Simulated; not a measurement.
# Pt4Ge2Ca3Os, a composed functional: a self-consistent calculation at fixed positions

Program: an electronic-structure code (development build), plane waves with its own PAW datasets. The cell is a crystal's, with a point defect. It was generated, and needn't be a real material.

## Input

Lengths are in Å, energies in eV and positions fractional. Keys for the starting density, mixing and convergence are left out.

```yaml
crystal:
  lattice:
    - [4.615685, 2.717833, -0.027921]
    - [4.642477, -2.763568, 0.016787]
    - [1.607538, 0.053415, -7.386814]
  atoms:
    - { symbol: Pt, position: [0.245867, 0.006569, 0.998993] }
    - { symbol: Pt, position: [0.006626, 0.747888, 0.508962] }
    - { symbol: Pt, position: [0.749445, 0.991185, 0.004601] }
    - { symbol: Pt, position: [0.013144, 0.25377, 0.478026] }
    - { symbol: Ge, position: [0.097992, 0.889032, 0.74441] }
    - { symbol: Ge, position: [0.862935, 0.138338, 0.256704] }
    - { symbol: Ca, position: [0.50725, 0.213098, 0.656252] }
    - { symbol: Ca, position: [0.773638, 0.524336, 0.837899] }
    - { symbol: Os, position: [0.495441, 0.80161, 0.350379] }
    - { symbol: Ca, position: [0.209337, 0.466334, 0.158567] }
kpoints:
  mp_grid: { grid: [2, 2, 2], shift: [0, 0, 0] }
magnetization:
  spin_polarized: false
scf:
  occupations: { method: fermi_dirac, width: 0.048 }
hamiltonian:
  pseudopotentials: { kind: paw }
  xc:
    exchange: hjs_pbesol
    correlation: pbesol
    exx: { coeff: 0.301, omega: 0.253 }
basis:
  ecutwfc: 420
```

## Result

The hybrid ran on the mesh above. Its free energy and density were then corrected to a 4×4×3 mesh, by adding the change that a PBEsol run showed between the two meshes.

- Free energy: -74962.0597 eV per cell, -7496.2060 eV per atom (its zero depends on the PAW datasets)
- Valence electrons: 146
- k-points at the start of the run: 8
- Spin: not polarised

Electrons near each atom are the smooth valence density's integral over a sphere (radii in Å: Pt 1.40, Ge 1.40, Ca 1.40, Os 1.40). The spheres may overlap, only waves up to 11 Å⁻¹ are summed, and the values aren't ionic charges.

| Atom | Electrons |
|---|---|
| Pt 1 | 17.27 |
| Pt 2 | 17.32 |
| Pt 3 | 17.31 |
| Pt 4 | 17.33 |
| Ge 5 | 13.58 |
| Ge 6 | 13.41 |
| Ca 7 | 8.59 |
| Ca 8 | 8.57 |
| Os 9 | 14.46 |
| Ca 10 | 8.59 |

Long-wave Fourier components of the smooth valence density, as its integral over the cell times exp(-iG·r), in electrons:

| h k l | d, Å | Re | Im |
|---|---|---|---|
| 0 0 1 | 7.384 | -4.90 | -5.98 |
| 0 1 0 | 4.715 | 36.2 | 2.96 |
| 1 0 0 | 4.660 | 29.4 | 0.48 |
| 1 1 0 | 4.522 | 10.4 | -4.10 |
| 1 1 1 | 4.286 | -8.07 | 5.30 |
| 1 0 1 | 4.182 | -12.1 | 5.39 |
| 0 1 1 | 4.162 | 11.1 | -3.47 |
| 0 1 -1 | 3.809 | 22.1 | -2.16 |
| 1 0 -1 | 3.737 | -17.6 | -2.23 |
| 0 0 2 | 3.692 | 17.8 | 5.79 |
| 1 1 -1 | 3.534 | 5.49 | -0.36 |
| 1 1 2 | 3.217 | 10.9 | -0.40 |
| 1 0 2 | 3.087 | 1.98 | -5.83 |
| 0 1 2 | 3.055 | 1.52 | 2.39 |

This state isn't known to be the ground state.
